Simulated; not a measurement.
# Sn4Co4Er4, PBE: a self-consistent calculation at fixed positions

Program: an electronic-structure code (development build), plane waves with its own PAW datasets. The cell is disordered. It was generated, and needn't be a real material.

## Input

Lengths are in Å, energies in eV and positions fractional. Keys for the starting density, mixing and convergence are left out.

```yaml
crystal:
  lattice:
    - [6.900542, -0.440018, -0.723383]
    - [-0.792643, 6.893021, 0.495002]
    - [-0.333889, -0.566355, 5.376588]
  atoms:
    - { symbol: Sn, position: [0.299189, 0.595778, 0.976784] }
    - { symbol: Sn, position: [0.574346, 0.912285, 0.944792] }
    - { symbol: Sn, position: [0.80852, 0.671914, 0.874528] }
    - { symbol: Sn, position: [0.541544, 0.651057, 0.442342] }
    - { symbol: Co, position: [0.246706, 0.421941, 0.545938] }
    - { symbol: Co, position: [0.302179, 0.111948, 0.715785] }
    - { symbol: Co, position: [0.74164, 0.989259, 0.40716] }
    - { symbol: Co, position: [0.663472, 0.343822, 0.614397] }
    - { symbol: Er, position: [0.577044, 0.332748, 0.0983] }
    - { symbol: Er, position: [0.947408, 0.155586, 0.882907] }
    - { symbol: Er, position: [0.946481, 0.633352, 0.402211] }
    - { symbol: Er, position: [0.267438, 0.96199, 0.224528] }
kpoints:
  mp_grid: { grid: [3, 3, 4], shift: [0.5, 0.0, 0.5] }
magnetization:
  spin_polarized: false
scf:
  occupations: { method: fermi_dirac }
  lower_state_search: "off"
hamiltonian:
  pseudopotentials: { kind: paw }
  xc: pbe
basis:
  ecutwfc: 420
```

## Result

- Free energy: -92941.2181 eV per cell, -7745.1015 eV per atom (its zero depends on the PAW datasets)
- Energy extrapolated to zero smearing: -92940.0371 eV per cell
- Valence electrons: 212
- k-points at the start of the run: 18
- Spin: not polarised

Electrons near each atom are the smooth valence density's integral over a sphere (radii in Å: Sn 1.40, Co 1.39, Er 1.40). The spheres may overlap, only waves up to 11 Å⁻¹ are summed, and the values aren't ionic charges.

| Atom | Electrons |
|---|---|
| Sn 1 | 12.48 |
| Sn 2 | 12.62 |
| Sn 3 | 12.60 |
| Sn 4 | 12.66 |
| Co 5 | 16.49 |
| Co 6 | 16.45 |
| Co 7 | 16.42 |
| Co 8 | 16.58 |
| Er 9 | 20.25 |
| Er 10 | 20.06 |
| Er 11 | 20.16 |
| Er 12 | 20.16 |

Long-wave Fourier components of the smooth valence density, as its integral over the cell times exp(-iG·r), in electrons:

| h k l | d, Å | Re | Im |
|---|---|---|---|
| 0 1 0 | 6.827 | -0.29 | -9.91 |
| 1 0 0 | 6.740 | -18.3 | 9.57 |
| 0 0 1 | 5.340 | -5.94 | 3.01 |
| 1 -1 0 | 5.329 | 5.19 | -15.5 |
| 1 0 -1 | 4.570 | -5.53 | -8.73 |
| 1 1 0 | 4.397 | -0.02 | 3.40 |
| 0 1 -1 | 4.327 | -7.55 | -2.47 |
| 0 1 1 | 4.096 | 43.8 | -10.5 |
| 1 -1 -1 | 3.947 | 11.3 | -11.4 |
| 1 0 1 | 3.885 | -7.85 | 3.39 |
| 1 1 -1 | 3.664 | 12.8 | -11.0 |
| 1 -1 1 | 3.619 | -20.4 | 16.8 |
| 0 2 0 | 3.414 | 15.8 | -13.8 |
| 2 0 0 | 3.370 | -26.2 | 3.80 |

This state isn't known to be the ground state.
